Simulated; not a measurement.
# PbNiO3, a composed functional: a self-consistent calculation at fixed positions

Program: an electronic-structure code (development build), plane waves with its own PAW datasets. The cell is a known structure type with other elements put in, at an estimated volume. It was generated, and needn't be a real material.

## Input

Lengths are in Å, energies in eV and positions fractional. Keys for the starting density, mixing and convergence are left out.

```yaml
crystal:
  lattice:
    - [3.90544425, 0.0, 0.0]
    - [0.0, 3.90544425, 0.0]
    - [0.0, 0.0, 4.00111182]
  atoms:
    - { symbol: Pb, position: [0.0, 0.0, 0.0] }
    - { symbol: Ni, position: [0.5, 0.5, 0.525], spin: 2.0 }
    - { symbol: O, position: [0.5, 0.5, 0.072] }
    - { symbol: O, position: [0.5, 0.0, 0.572] }
    - { symbol: O, position: [0.0, 0.5, 0.572] }
kpoints:
  mp_grid: { grid: [5, 5, 5], shift: [0, 0, 0] }
magnetization:
  spin_polarized: true
scf:
  occupations: { method: cold, width: 0.1737 }
hamiltonian:
  pseudopotentials: { kind: paw }
  xc:
    exchange: hjs_pbesol
    correlation: pbesol
    exx: { coeff: 0.236, omega: 0.165 }
basis:
  ecutwfc: 420
```

## Result

- Free energy: -19290.4491 eV per cell, -3858.0898 eV per atom (its zero depends on the PAW datasets)
- Energy extrapolated to zero smearing: -19290.4476 eV per cell
- Valence electrons: 50
- k-points at the start of the run: 18
- Spin: collinear
- Total spin moment of the cell: about 0.0 μB

Electrons near each atom are the smooth valence density's integral over a sphere (radii in Å: Pb 1.40, Ni 1.38, O 0.95). The spheres may overlap, only waves up to 11 Å⁻¹ are summed, and the values aren't ionic charges. The spin moments are the program's own, from other spheres that don't overlap.

| Atom | Electrons | Spin moment, μB |
|---|---|---|
| Pb 1 | 11.67 | -0.09 |
| Ni 2 | 18.22 | 0.99 |
| O 3 | 5.57 | -0.34 |
| O 4 | 5.57 | -0.29 |
| O 5 | 5.57 | -0.29 |

Long-wave Fourier components of the smooth valence density, as the integral over the cell of the density times exp(-iG·r), in electrons:

| h k l | d, Å | Re | Im |
|---|---|---|---|
| 0 0 1 | 4.001 | -9.92 | 4.53 |
| 0 1 0 | 3.905 | -10.6 | 0.00 |
| 1 0 0 | 3.905 | -10.6 | 0.00 |
| 0 1 1 | 2.795 | 15.8 | -0.14 |
| 0 1 -1 | 2.795 | 15.8 | 0.14 |
| 1 0 1 | 2.795 | 15.8 | -0.14 |
| 1 0 -1 | 2.795 | 15.8 | 0.14 |
| 1 1 0 | 2.762 | 15.4 | 0.00 |
| 1 -1 0 | 2.762 | 15.4 | 0.00 |
| 1 1 1 | 2.273 | 3.43 | -2.85 |
| 1 1 -1 | 2.273 | 3.43 | 2.85 |
| 1 -1 1 | 2.273 | 3.43 | -2.85 |
| 1 -1 -1 | 2.273 | 3.43 | 2.85 |
| 0 0 2 | 2.001 | 19.7 | -10.2 |

This state isn't known to be the ground state.
